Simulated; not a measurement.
# Sr2B4Ir4, a composed functional: a self-consistent calculation at fixed positions

Program: an electronic-structure code (development build), plane waves with its own PAW datasets. The cell is strained, with displaced atoms. It was generated, and needn't be a real material.

## Input

Lengths are in Å, energies in eV and positions fractional. Keys for the starting density, mixing and convergence are left out.

```yaml
crystal:
  lattice:
    - [0.042748, 4.625297, 3.012866]
    - [-0.008235, -4.670699, 3.083707]
    - [5.419326, 0.051767, -3.017585]
  atoms:
    - { symbol: Sr, position: [0.024163, 0.017966, 0.979335] }
    - { symbol: Sr, position: [0.766186, 0.244362, 0.473038] }
    - { symbol: B, position: [0.324246, 0.748335, 0.002163] }
    - { symbol: B, position: [0.628817, 0.342924, 0.020838] }
    - { symbol: B, position: [0.417082, 0.561192, 0.491534] }
    - { symbol: B, position: [0.092853, 0.9218, 0.501613] }
    - { symbol: Ir, position: [0.44348, 0.342145, 0.739574] }
    - { symbol: Ir, position: [0.601683, 0.602321, 0.240432] }
    - { symbol: Ir, position: [0.41525, 0.909339, 0.781581] }
    - { symbol: Ir, position: [0.172047, 0.626767, 0.238858] }
kpoints:
  mp_grid: { grid: [2, 2, 2], shift: [0, 0, 0] }
magnetization:
  spin_polarized: false
scf:
  occupations: { method: fermi_dirac }
hamiltonian:
  pseudopotentials: { kind: paw }
  xc:
    exchange: pbe
    correlation: pbe
    exx: [{ coeff: 0.219, omega: 0.838 }, { coeff: 0.047 }]
basis:
  ecutwfc: 420
```

## Result

The hybrid ran on the mesh above. Its free energy and density were then corrected to a 4×4×4 mesh, by adding the change that a PBE run showed between the two meshes.

- Free energy: -55462.5759 eV per cell, -5546.2576 eV per atom (its zero depends on the PAW datasets)
- Valence electrons: 100
- k-points at the start of the run: 8
- Spin: not polarised

Electrons near each atom are the smooth valence density's integral over a sphere (radii in Å: Sr 1.40, B 1.15, Ir 1.40). The spheres may overlap, only waves up to 11 Å⁻¹ are summed, and the values aren't ionic charges.

| Atom | Electrons |
|---|---|
| Sr 1 | 8.19 |
| Sr 2 | 8.16 |
| B 3 | 3.24 |
| B 4 | 4.24 |
| B 5 | 3.13 |
| B 6 | 2.85 |
| Ir 7 | 16.64 |
| Ir 8 | 16.69 |
| Ir 9 | 16.61 |
| Ir 10 | 16.48 |

Long-wave Fourier components of the smooth valence density, as its integral over the cell times exp(-iG·r), in electrons:

| h k l | d, Å | Re | Im |
|---|---|---|---|
| 0 0 1 | 5.436 | 3.81 | -1.02 |
| 0 1 0 | 4.648 | -10.5 | 8.13 |
| 1 -1 0 | 4.647 | -2.07 | -4.43 |
| 0 1 -1 | 4.635 | -13.6 | -17.1 |
| 1 0 0 | 4.617 | -23.7 | -12.2 |
| 1 0 -1 | 4.562 | -6.88 | 11.0 |
| 1 -1 1 | 3.552 | 13.9 | -1.75 |
| 1 -1 -1 | 3.514 | -5.61 | -0.03 |
| 1 1 -1 | 3.048 | 0.09 | 5.02 |
| 1 0 1 | 2.969 | 7.81 | -18.5 |
| 0 1 1 | 2.966 | 19.9 | 23.8 |
| 0 1 -2 | 2.956 | 16.2 | -20.1 |
| 1 0 -2 | 2.925 | 23.2 | 13.0 |
| 0 0 2 | 2.718 | -22.4 | 2.26 |

This state isn't known to be the ground state.
